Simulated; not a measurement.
# GeGa4Pt8, a composed functional: a self-consistent calculation at fixed positions

Program: an electronic-structure code (development build), plane waves with its own PAW datasets. The cell is a known structure type with other elements put in, then strained and with its atoms displaced. It was generated, and needn't be a real material.

## Input

Lengths are in Å, energies in eV and positions fractional. Keys for the starting density, mixing and convergence are left out.

```yaml
crystal:
  lattice:
    - [0.036173, 3.422118, 0.039414]
    - [6.81973, -1.637817, 0.120251]
    - [-0.919738, 1.60184, -8.914232]
  atoms:
    - { symbol: Ge, position: [0.996069, 0.992218, 0.992176] }
    - { symbol: Ga, position: [0.762708, 0.159867, 0.635448] }
    - { symbol: Ga, position: [0.235973, 0.844056, 0.362207] }
    - { symbol: Ga, position: [0.453995, 0.637825, 0.719127] }
    - { symbol: Ga, position: [0.536151, 0.362339, 0.282483] }
    - { symbol: Pt, position: [0.16843, 0.101022, 0.775982] }
    - { symbol: Pt, position: [0.841206, 0.894321, 0.214159] }
    - { symbol: Pt, position: [0.653405, 0.826715, 0.540709] }
    - { symbol: Pt, position: [0.357892, 0.170618, 0.465588] }
    - { symbol: Pt, position: [0.444131, 0.810375, 0.924928] }
    - { symbol: Pt, position: [0.562013, 0.188923, 0.076021] }
    - { symbol: Pt, position: [0.888635, 0.480006, 0.690077] }
    - { symbol: Pt, position: [0.10824, 0.533821, 0.309584] }
kpoints:
  mp_grid: { grid: [5, 3, 2], shift: [0.5, 0.5, 0.5] }
magnetization:
  spin_polarized: false
scf:
  occupations: { method: fermi_dirac }
  lower_state_search: "off"
hamiltonian:
  pseudopotentials: { kind: paw }
  xc: { exchange: rpbe, correlation: lyp }
basis:
  ecutwfc: 420
```

## Result

- Free energy: -119616.3189 eV per cell, -9201.2553 eV per atom (its zero depends on the PAW datasets)
- Energy extrapolated to zero smearing: -119616.2329 eV per cell
- Valence electrons: 210
- k-points at the start of the run: 15
- Spin: not polarised

Electrons near each atom are the smooth valence density's integral over a sphere (radii in Å: Ge 1.40, Ga 1.40, Pt 1.40). The spheres may overlap, only waves up to 11 Å⁻¹ are summed, and the values aren't ionic charges.

| Atom | Electrons |
|---|---|
| Ge 1 | 15.42 |
| Ga 2 | 14.03 |
| Ga 3 | 13.99 |
| Ga 4 | 14.81 |
| Ga 5 | 14.38 |
| Pt 6 | 17.53 |
| Pt 7 | 17.48 |
| Pt 8 | 17.40 |
| Pt 9 | 17.44 |
| Pt 10 | 17.72 |
| Pt 11 | 17.53 |
| Pt 12 | 17.79 |
| Pt 13 | 17.74 |

Long-wave Fourier components of the smooth valence density, as its integral over the cell times exp(-iG·r), in electrons:

| h k l | d, Å | Re | Im |
|---|---|---|---|
| 0 0 1 | 8.911 | -16.4 | 1.30 |
| 0 1 0 | 6.785 | 31.4 | 2.38 |
| 0 1 -1 | 5.754 | 18.0 | 0.37 |
| 0 1 1 | 5.101 | 19.4 | 1.81 |
| 0 0 2 | 4.456 | -16.7 | -1.48 |
| 0 1 -2 | 3.957 | 55.5 | -0.46 |
| 0 1 2 | 3.528 | 19.6 | -0.86 |
| 0 2 0 | 3.393 | -2.10 | -0.90 |
| 0 2 -1 | 3.310 | -28.2 | 1.39 |
| 1 0 0 | 3.306 | -12.3 | 0.43 |
| 1 -1 1 | 3.252 | -12.9 | 2.09 |
| 1 0 1 | 3.245 | -1.72 | 0.42 |
| 1 -1 0 | 3.242 | -1.34 | -2.37 |
| 0 2 1 | 3.047 | 39.5 | 3.54 |

This state isn't known to be the ground state.
